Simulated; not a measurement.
# NaNbO3, a composed functional: a self-consistent calculation at fixed positions

Program: an electronic-structure code (development build), plane waves with its own PAW datasets. The cell is strained, with displaced atoms. It was generated, and needn't be a real material.

## Input

Lengths are in Å, energies in eV and positions fractional. Keys for the starting density, mixing and convergence are left out.

```yaml
crystal:
  lattice:
    - [3.862123, -0.063009, 0.025491]
    - [-0.063009, 4.005535, 0.069278]
    - [0.025491, 0.069278, 3.980773]
  atoms:
    - { symbol: Na, position: [0.029356, 0.998418, 0.985452] }
    - { symbol: Nb, position: [0.481789, 0.516524, 0.511197], spin: 1.0 }
    - { symbol: O, position: [0.419592, 0.512739, 0.955076] }
    - { symbol: O, position: [0.002827, 0.520545, 0.487641] }
    - { symbol: O, position: [0.529916, 0.962095, 0.480918] }
kpoints:
  mp_grid: { grid: [3, 3, 3], shift: [0, 0, 0] }
magnetization:
  spin_polarized: true
scf:
  occupations: { method: cold, width: 0.1105 }
hamiltonian:
  pseudopotentials: { kind: paw }
  xc:
    exchange: pbe
    correlation: pbe
    exx: { coeff: 0.179, omega: 0.271 }
basis:
  ecutwfc: 420
```

## Result

The hybrid ran on the mesh above. Its free energy and density were then corrected to a 5×5×5 mesh, by adding the change that a PBE run showed between the two meshes.

- Free energy: -7746.3734 eV per cell, -1549.2747 eV per atom (its zero depends on the PAW datasets)
- Valence electrons: 40
- k-points at the start of the run: 14
- Spin: collinear, with every site's spin moment under 0.01 μB

Electrons near each atom are the smooth valence density's integral over a sphere (radii in Å: Na 1.40, Nb 1.40, O 0.95). The spheres may overlap, only waves up to 11 Å⁻¹ are summed, and the values aren't ionic charges.

| Atom | Electrons |
|---|---|
| Na 1 | 8.23 |
| Nb 2 | 12.64 |
| O 3 | 5.85 |
| O 4 | 5.86 |
| O 5 | 5.84 |

Long-wave Fourier components of the smooth valence density, as the integral over the cell of the density times exp(-iG·r), in electrons:

| h k l | d, Å | Re | Im |
|---|---|---|---|
| 0 1 0 | 4.002 | -6.40 | 3.32 |
| 0 0 1 | 3.979 | -6.50 | 1.72 |
| 1 0 0 | 3.860 | -5.44 | -3.93 |
| 0 1 1 | 2.872 | 8.65 | -3.19 |
| 1 -1 0 | 2.825 | 7.69 | 3.87 |
| 1 0 1 | 2.790 | 9.44 | -4.01 |
| 0 1 -1 | 2.773 | 8.38 | -0.58 |
| 1 0 -1 | 2.752 | 7.66 | -2.43 |
| 1 1 0 | 2.735 | 7.63 | 1.09 |
| 1 -1 -1 | 2.319 | 11.3 | -3.82 |
| 1 1 1 | 2.290 | 11.0 | 2.56 |
| 1 -1 1 | 2.288 | 10.5 | 1.03 |
| 1 1 -1 | 2.219 | 11.4 | -2.41 |
| 0 2 0 | 2.001 | 17.7 | -0.47 |

This state isn't known to be the ground state.
